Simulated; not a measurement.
# K2CoCl6, r2SCAN: a self-consistent calculation at fixed positions

Program: an electronic-structure code (development build), plane waves with its own PAW datasets. The cell is a known structure type with other elements put in, then strained and with its atoms displaced. It was generated, and needn't be a real material.

## Input

Lengths are in Å, energies in eV and positions fractional. Keys for the starting density, mixing and convergence are left out.

```yaml
crystal:
  lattice:
    - [0.027693, 4.802849, 4.891661]
    - [5.03679, 0.097002, 4.822352]
    - [5.146828, 4.843578, -0.013036]
  atoms:
    - { symbol: K, position: [0.189696, 0.27295, 0.283355] }
    - { symbol: K, position: [0.718109, 0.822567, 0.720636] }
    - { symbol: Co, position: [0.009664, 0.977838, 0.009948] }
    - { symbol: Cl, position: [0.709326, 0.288368, 0.244413] }
    - { symbol: Cl, position: [0.214772, 0.797814, 0.234658] }
    - { symbol: Cl, position: [0.270264, 0.712776, 0.768262] }
    - { symbol: Cl, position: [0.743687, 0.251952, 0.75344] }
    - { symbol: Cl, position: [0.178108, 0.259872, 0.813092] }
    - { symbol: Cl, position: [0.732013, 0.770021, 0.288684] }
kpoints:
  mp_grid: { grid: [3, 3, 3], shift: [0.5, 0.5, 0.5] }
magnetization:
  spin_polarized: false
scf:
  occupations: { method: fermi_dirac }
  lower_state_search: "off"
hamiltonian:
  pseudopotentials: { kind: paw }
  xc: r2scan
basis:
  ecutwfc: 500
```

## Result

- Free energy: -14728.5135 eV per cell, -1636.5015 eV per atom (its zero depends on the PAW datasets)
- Energy extrapolated to zero smearing: -14728.3800 eV per cell
- Valence electrons: 77
- k-points at the start of the run: 14
- Spin: not polarised

Electrons near each atom are the smooth valence density's integral over a sphere (radii in Å: K 1.40, Co 1.39, Cl 1.28). The spheres may overlap, only waves up to 11 Å⁻¹ are summed, and the values aren't ionic charges.

| Atom | Electrons |
|---|---|
| K 1 | 7.79 |
| K 2 | 7.79 |
| Co 3 | 16.51 |
| Cl 4 | 6.08 |
| Cl 5 | 6.26 |
| Cl 6 | 6.10 |
| Cl 7 | 6.13 |
| Cl 8 | 6.18 |
| Cl 9 | 6.14 |

Long-wave Fourier components of the smooth valence density, as its integral over the cell times exp(-iG·r), in electrons:

| h k l | d, Å | Re | Im |
|---|---|---|---|
| 0 0 1 | 5.718 | 14.8 | -1.20 |
| 1 1 1 | 5.703 | 16.4 | 0.12 |
| 1 0 0 | 5.659 | 17.2 | 0.09 |
| 0 1 0 | 5.553 | 16.5 | 1.10 |
| 0 1 1 | 5.076 | 11.7 | 0.20 |
| 1 1 0 | 4.863 | 12.6 | -0.31 |
| 1 0 1 | 4.773 | 12.1 | -7.45 |
| 1 0 -1 | 3.541 | 16.9 | -1.55 |
| 1 1 2 | 3.527 | 15.2 | -4.94 |
| 1 2 1 | 3.482 | 15.4 | -0.90 |
| 1 -1 0 | 3.429 | 14.5 | 3.76 |
| 2 1 1 | 3.427 | 15.9 | 0.65 |
| 0 1 -1 | 3.386 | 14.8 | -0.33 |
| 0 1 2 | 3.066 | 15.9 | -1.26 |

This state isn't known to be the ground state.
